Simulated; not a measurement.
# In2Se4Tl2, PBE with spin-orbit coupling: a self-consistent calculation at fixed positions

Program: an electronic-structure code (development build), plane waves with its own PAW datasets. The cell is a known structure type with other elements put in, at an estimated volume, with no exact symmetry. It was generated, and needn't be a real material.

## Input

Lengths are in Å, energies in eV and positions fractional. Keys for the starting density, mixing and convergence are left out.

```yaml
crystal:
  lattice:
    - [-4.04555597, 4.02815755, 3.33842878]
    - [4.093325, -3.97975465, 3.33768019]
    - [3.98807314, 3.92227082, -3.28130491]
  atoms:
    - { symbol: In, position: [0.758014, 0.228777, 0.423162] }
    - { symbol: In, position: [0.304949, 0.801946, 0.511668] }
    - { symbol: Se, position: [0.704419, 0.178957, 0.793129] }
    - { symbol: Se, position: [0.213265, 0.287805, 0.501866] }
    - { symbol: Se, position: [0.258263, 0.791381, 0.149578] }
    - { symbol: Se, position: [0.7887, 0.651589, 0.490436] }
    - { symbol: Tl, position: [0.251681, 0.263177, 0.050556] }
    - { symbol: Tl, position: [0.728185, 0.728315, 0.974149] }
kpoints:
  mp_grid: { grid: [4, 4, 3], shift: [0.5, 0.0, 0.5] }
magnetization:
  noncollinear: true
  spin_orbit: true
scf:
  occupations: { method: fermi_dirac }
hamiltonian:
  pseudopotentials: { kind: paw_fr }
  xc: pbe
basis:
  ecutwfc: 420
```

## Result

- Free energy: -56038.0072 eV per cell, -7004.7509 eV per atom (its zero depends on the PAW datasets)
- Energy extrapolated to zero smearing: -56038.0031 eV per cell
- Valence electrons: 116
- k-points at the start of the run: 24
- Spin: spinor wavefunctions, with every site's spin moment under 0.01 μB

Electrons near each atom are the smooth valence density's integral over a sphere (radii in Å: In 1.40, Se 1.40, Tl 1.40). The spheres may overlap, only waves up to 11 Å⁻¹ are summed, and the values aren't ionic charges.

| Atom | Electrons |
|---|---|
| In 1 | 11.44 |
| In 2 | 11.70 |
| Se 3 | 15.16 |
| Se 4 | 14.88 |
| Se 5 | 15.17 |
| Se 6 | 14.90 |
| Tl 7 | 11.21 |
| Tl 8 | 11.19 |

Long-wave Fourier components of the smooth valence density, as the integral over the cell of the density times exp(-iG·r), in electrons:

| h k l | d, Å | Re | Im |
|---|---|---|---|
| 1 -1 0 | 5.708 | -6.14 | -2.10 |
| 0 0 1 | 5.626 | -16.0 | -4.24 |
| 0 1 0 | 5.183 | 0.75 | -1.83 |
| 1 0 0 | 5.149 | -2.60 | -0.09 |
| 1 0 -1 | 5.111 | 15.8 | 0.32 |
| 0 1 -1 | 5.075 | -5.15 | 3.38 |
| 1 -1 -1 | 4.040 | 7.98 | 2.07 |
| 1 -1 1 | 3.975 | 0.29 | 1.63 |
| 1 1 -1 | 3.337 | 12.6 | 9.51 |
| 1 -2 0 | 3.192 | -37.2 | 8.43 |
| 0 1 1 | 3.181 | 19.0 | 7.68 |
| 2 -1 -1 | 3.176 | -32.6 | 3.81 |
| 2 -1 0 | 3.169 | 17.6 | -3.99 |
| 1 0 1 | 3.157 | -23.3 | -6.36 |

This state isn't known to be the ground state.
